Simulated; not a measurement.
# LuO2La, PBE0: a self-consistent calculation at fixed positions

Program: an electronic-structure code (development build), plane waves with its own PAW datasets. The cell is a known structure type with other elements put in, then strained and with its atoms displaced. It was generated, and needn't be a real material.

## Input

Lengths are in Å, energies in eV and positions fractional. Keys for the starting density, mixing and convergence are left out.

```yaml
crystal:
  lattice:
    - [1.694598, 2.999374, 0.083939]
    - [-1.81652, 3.069766, 0.12035]
    - [-0.021544, -1.821606, 5.92538]
  atoms:
    - { symbol: Lu, position: [5.0e-05, 0.003515, 0.00242] }
    - { symbol: O, position: [0.231494, 0.246414, 0.701312] }
    - { symbol: O, position: [0.75717, 0.794373, 0.314405] }
    - { symbol: La, position: [0.49878, 0.499027, 0.497825] }
kpoints:
  mp_grid: { grid: [4, 4, 2], shift: [0, 0, 0] }
magnetization:
  spin_polarized: false
scf:
  occupations: { method: gaussian, width: 0.1212 }
hamiltonian:
  pseudopotentials: { kind: paw }
  xc: pbe0
basis:
  ecutwfc: 420
```

## Result

The hybrid ran on the mesh above. Its free energy and density were then corrected to a 6×6×3 mesh, by adding the change that a PBE run showed between the two meshes.

- Free energy: -22122.0365 eV per cell, -5530.5091 eV per atom (its zero depends on the PAW datasets)
- Valence electrons: 48
- k-points at the start of the run: 20
- Spin: not polarised

Electrons near each atom are the smooth valence density's integral over a sphere (radii in Å: Lu 1.40, O 0.95, La 1.40). The spheres may overlap, only waves up to 11 Å⁻¹ are summed, and the values aren't ionic charges.

| Atom | Electrons |
|---|---|
| Lu 1 | 22.79 |
| O 2 | 5.72 |
| O 3 | 5.75 |
| La 4 | 8.57 |

Long-wave Fourier components of the smooth valence density, as its integral over the cell times exp(-iG·r), in electrons:

| h k l | d, Å | Re | Im |
|---|---|---|---|
| 0 0 1 | 5.982 | 10.1 | -0.26 |
| 0 1 0 | 3.070 | 14.4 | -0.60 |
| 0 0 2 | 2.991 | 14.6 | 0.23 |
| 1 1 -1 | 2.953 | 14.0 | -0.15 |
| 1 0 0 | 2.953 | 13.6 | -0.03 |
| 1 1 0 | 2.929 | 12.1 | 0.51 |
| 0 1 -1 | 2.876 | 11.8 | 0.51 |
| 1 0 -1 | 2.819 | 11.8 | -0.52 |
| 0 1 1 | 2.606 | 25.8 | -1.79 |
| 1 0 1 | 2.505 | 25.2 | -0.27 |
| 1 1 -2 | 2.436 | 24.4 | 0.12 |
| 1 1 1 | 2.394 | 16.5 | -1.21 |
| 0 1 -2 | 2.285 | 15.9 | 0.02 |
| 1 0 -2 | 2.276 | 16.3 | 1.01 |

This state isn't known to be the ground state.
